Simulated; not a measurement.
# Se4Na2Fe2, a composed functional: a self-consistent calculation at fixed positions

Program: an electronic-structure code (development build), plane waves with its own PAW datasets. The cell is a known structure type with other elements put in, then strained and with its atoms displaced. It was generated, and needn't be a real material.

## Input

Lengths are in Å, energies in eV and positions fractional. Keys for the starting density, mixing and convergence are left out.

```yaml
crystal:
  lattice:
    - [-0.05061, 0.032951, 5.442232]
    - [6.40132, 0.057301, -0.058577]
    - [3.27561, 5.565655, -2.717362]
  atoms:
    - { symbol: Se, position: [0.90479, 0.077411, 0.186848] }
    - { symbol: Se, position: [0.703787, 0.90513, 0.81827] }
    - { symbol: Se, position: [0.146848, 0.304956, 0.779271] }
    - { symbol: Se, position: [0.375999, 0.651944, 0.245995] }
    - { symbol: Na, position: [0.290273, 0.751386, 0.599748] }
    - { symbol: Na, position: [0.725951, 0.26404, 0.447333] }
    - { symbol: Fe, position: [0.0109, 0.997332, 0.998099] }
    - { symbol: Fe, position: [0.467776, 0.986547, 0.975671] }
kpoints:
  mp_grid: { grid: [4, 3, 3], shift: [0.0, 0.5, 0.0] }
magnetization:
  spin_polarized: false
scf:
  occupations: { method: gaussian, width: 0.1303 }
  lower_state_search: "off"
hamiltonian:
  pseudopotentials: { kind: paw }
  xc: { exchange: { b88: 0.82, rpbe: 0.18 }, correlation: pbe }
basis:
  ecutwfc: 420
```

## Result

- Free energy: -33868.9982 eV per cell, -4233.6248 eV per atom (its zero depends on the PAW datasets)
- Energy extrapolated to zero smearing: -33868.9569 eV per cell
- Valence electrons: 114
- k-points at the start of the run: 19
- Spin: not polarised

Electrons near each atom are the smooth valence density's integral over a sphere (radii in Å: Se 1.40, Na 1.40, Fe 1.40). The spheres may overlap, only waves up to 11 Å⁻¹ are summed, and the values aren't ionic charges.

| Atom | Electrons |
|---|---|
| Se 1 | 15.70 |
| Se 2 | 15.75 |
| Se 3 | 15.37 |
| Se 4 | 15.12 |
| Na 5 | 8.37 |
| Na 6 | 8.45 |
| Fe 7 | 17.45 |
| Fe 8 | 16.17 |

Long-wave Fourier components of the smooth valence density, as its integral over the cell times exp(-iG·r), in electrons:

| h k l | d, Å | Re | Im |
|---|---|---|---|
| 0 1 1 | 5.589 | 41.6 | 6.30 |
| 0 0 1 | 5.553 | 28.8 | 3.97 |
| 0 1 0 | 5.502 | 39.0 | 1.06 |
| 1 0 0 | 4.910 | 3.03 | -3.38 |
| 1 0 -1 | 4.863 | 3.49 | 0.05 |
| 1 -1 -1 | 4.184 | 17.9 | 6.14 |
| 1 1 0 | 4.108 | 18.2 | -2.43 |
| 1 -1 -2 | 3.345 | -16.0 | -38.3 |
| 1 -1 0 | 3.338 | 0.04 | 40.2 |
| 1 1 1 | 3.336 | -14.6 | -41.2 |
| 1 1 -1 | 3.270 | -9.91 | 40.6 |
| 0 1 2 | 3.230 | 25.4 | 0.56 |
| 0 2 1 | 3.200 | 1.81 | -3.88 |
| 0 1 -1 | 3.179 | 28.0 | -3.37 |

This state isn't known to be the ground state.
